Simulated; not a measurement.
# Te3Sn3Co4Ta2Ga2, PBE: a self-consistent calculation at fixed positions

Program: an electronic-structure code (development build), plane waves with its own PAW datasets. The cell is a stack of two films. It was generated, and needn't be a real material.

## Input

Lengths are in Å, energies in eV and positions fractional. Keys for the starting density, mixing and convergence are left out.

```yaml
crystal:
  lattice:
    - [4.215878, -0.058922, 0.042868]
    - [2.158967, -3.867524, 0.003406]
    - [0.185249, 0.089959, 19.08774]
  atoms:
    - { symbol: Te, position: [0.098624, 0.085364, 0.052188] }
    - { symbol: Te, position: [0.473775, 0.405666, 0.257103] }
    - { symbol: Te, position: [0.808695, 0.735605, 0.475104] }
    - { symbol: Sn, position: [0.800267, 0.649371, 0.151827] }
    - { symbol: Sn, position: [0.192536, 0.047768, 0.351199] }
    - { symbol: Sn, position: [0.520496, 0.313764, 0.547097] }
    - { symbol: Co, position: [0.057344, 0.86058, 0.667433] }
    - { symbol: Co, position: [0.281828, 0.219521, 0.840624] }
    - { symbol: Co, position: [0.623526, 0.598821, 0.749978] }
    - { symbol: Co, position: [0.028835, 0.87837, 0.926947] }
    - { symbol: Ta, position: [0.314378, 0.292853, 0.72212] }
    - { symbol: Ta, position: [0.670423, 0.550451, 0.887413] }
    - { symbol: Ga, position: [0.017029, 0.913303, 0.777685] }
    - { symbol: Ga, position: [0.269569, 0.315755, 0.966087] }
kpoints:
  mp_grid: { grid: [5, 5, 1], shift: [0.0, 0.5, 0.5] }
magnetization:
  spin_polarized: false
scf:
  occupations: { method: fermi_dirac }
  lower_state_search: "off"
hamiltonian:
  pseudopotentials: { kind: paw }
  xc: pbe
basis:
  ecutwfc: 420
```

## Result

- Free energy: -86944.3080 eV per cell, -6210.3077 eV per atom (its zero depends on the PAW datasets)
- Energy extrapolated to zero smearing: -86944.1298 eV per cell
- Valence electrons: 210
- k-points at the start of the run: 13
- Spin: not polarised

Electrons near each atom are the smooth valence density's integral over a sphere (radii in Å: Te 1.40, Sn 1.40, Co 1.39, Ta 1.40, Ga 1.40). The spheres may overlap, only waves up to 11 Å⁻¹ are summed, and the values aren't ionic charges.

| Atom | Electrons |
|---|---|
| Te 1 | 14.32 |
| Te 2 | 14.10 |
| Te 3 | 14.16 |
| Sn 4 | 12.11 |
| Sn 5 | 12.05 |
| Sn 6 | 12.22 |
| Co 7 | 16.77 |
| Co 8 | 17.14 |
| Co 9 | 17.08 |
| Co 10 | 16.93 |
| Ta 11 | 11.43 |
| Ta 12 | 11.24 |
| Ga 13 | 12.74 |
| Ga 14 | 12.65 |

Long-wave Fourier components of the smooth valence density, as its integral over the cell times exp(-iG·r), in electrons:

| h k l | d, Å | Re | Im |
|---|---|---|---|
| 0 0 1 | 19.084 | 23.4 | 47.9 |
| 0 0 2 | 9.542 | -17.6 | 20.6 |
| 0 0 3 | 6.361 | -4.11 | -3.74 |
| 0 0 4 | 4.771 | 20.5 | 10.2 |
| 0 1 0 | 3.837 | 3.86 | 0.66 |
| 0 0 5 | 3.817 | -25.0 | 15.7 |
| 0 1 -1 | 3.769 | 10.4 | -16.3 |
| 0 1 1 | 3.754 | -3.57 | -4.37 |
| 1 1 0 | 3.737 | 6.00 | 3.76 |
| 1 1 1 | 3.677 | -12.0 | -5.55 |
| 1 1 -1 | 3.659 | 4.74 | -22.9 |
| 1 0 0 | 3.652 | 14.6 | -19.1 |
| 1 0 1 | 3.601 | 26.5 | -8.63 |
| 1 0 -1 | 3.572 | 5.51 | -25.6 |

This state isn't known to be the ground state.
